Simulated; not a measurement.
# Si4Nb4Ir4, r2SCAN: a self-consistent calculation at fixed positions

Program: an electronic-structure code (development build), plane waves with its own PAW datasets. The cell is strained, with displaced atoms. It was generated, and needn't be a real material.

## Input

Lengths are in Å, energies in eV and positions fractional. Keys for the starting density, mixing and convergence are left out.

```yaml
crystal:
  lattice:
    - [6.475905, 0.016458, 0.239702]
    - [0.009739, 3.69203, 0.078284]
    - [0.272009, 0.150119, 6.949204]
  atoms:
    - { symbol: Si, position: [0.726567, 0.253554, 0.370611] }
    - { symbol: Si, position: [0.779743, 0.75594, 0.865517] }
    - { symbol: Si, position: [0.22355, 0.256008, 0.140532] }
    - { symbol: Si, position: [0.26344, 0.731494, 0.630421] }
    - { symbol: Nb, position: [0.97758, 0.229879, 0.6503] }
    - { symbol: Nb, position: [0.526915, 0.755759, 0.168879] }
    - { symbol: Nb, position: [0.470858, 0.276653, 0.824543] }
    - { symbol: Nb, position: [0.010303, 0.752138, 0.326945] }
    - { symbol: Ir, position: [0.360149, 0.264668, 0.4426] }
    - { symbol: Ir, position: [0.145833, 0.744719, 0.945732] }
    - { symbol: Ir, position: [0.847193, 0.271897, 0.076081] }
    - { symbol: Ir, position: [0.646002, 0.762592, 0.566137] }
kpoints:
  mp_grid: { grid: [3, 5, 3], shift: [0.5, 0.5, 0.5] }
magnetization:
  spin_polarized: false
scf:
  occupations: { method: methfessel_paxton, width: 0.0305 }
  lower_state_search: "off"
hamiltonian:
  pseudopotentials: { kind: paw }
  xc: r2scan
basis:
  ecutwfc: 500
```

## Result

- Free energy: -68614.0276 eV per cell, -5717.8356 eV per atom (its zero depends on the PAW datasets)
- Energy extrapolated to zero smearing: -68614.0274 eV per cell
- Valence electrons: 136
- k-points at the start of the run: 23
- Spin: not polarised

Electrons near each atom are the smooth valence density's integral over a sphere (radii in Å: Si 1.40, Nb 1.40, Ir 1.40). The spheres may overlap, only waves up to 11 Å⁻¹ are summed, and the values aren't ionic charges.

| Atom | Electrons |
|---|---|
| Si 1 | 4.97 |
| Si 2 | 4.39 |
| Si 3 | 4.46 |
| Si 4 | 4.62 |
| Nb 5 | 11.56 |
| Nb 6 | 11.49 |
| Nb 7 | 11.48 |
| Nb 8 | 11.63 |
| Ir 9 | 16.67 |
| Ir 10 | 16.59 |
| Ir 11 | 16.67 |
| Ir 12 | 16.67 |

Long-wave Fourier components of the smooth valence density, as the integral over the cell of the density times exp(-iG·r), in electrons:

| h k l | d, Å | Re | Im |
|---|---|---|---|
| 0 0 1 | 6.930 | -1.80 | -1.85 |
| 1 0 0 | 6.462 | -0.37 | 1.42 |
| 1 0 1 | 4.916 | 14.1 | -2.79 |
| 1 0 -1 | 4.556 | 9.87 | 1.09 |
| 0 1 0 | 3.689 | -2.36 | 0.28 |
| 0 0 2 | 3.465 | 15.2 | -4.36 |
| 0 1 1 | 3.316 | 2.24 | 2.77 |
| 2 0 0 | 3.231 | 11.6 | 1.09 |
| 1 1 0 | 3.208 | 0.52 | 2.01 |
| 0 1 -1 | 3.201 | -7.00 | 1.51 |
| 1 -1 0 | 3.200 | 1.56 | 0.29 |
| 1 0 2 | 3.155 | 22.8 | -2.95 |
| 2 0 1 | 3.017 | 5.34 | -2.05 |
| 1 1 1 | 2.998 | 21.8 | -0.79 |

This state isn't known to be the ground state.
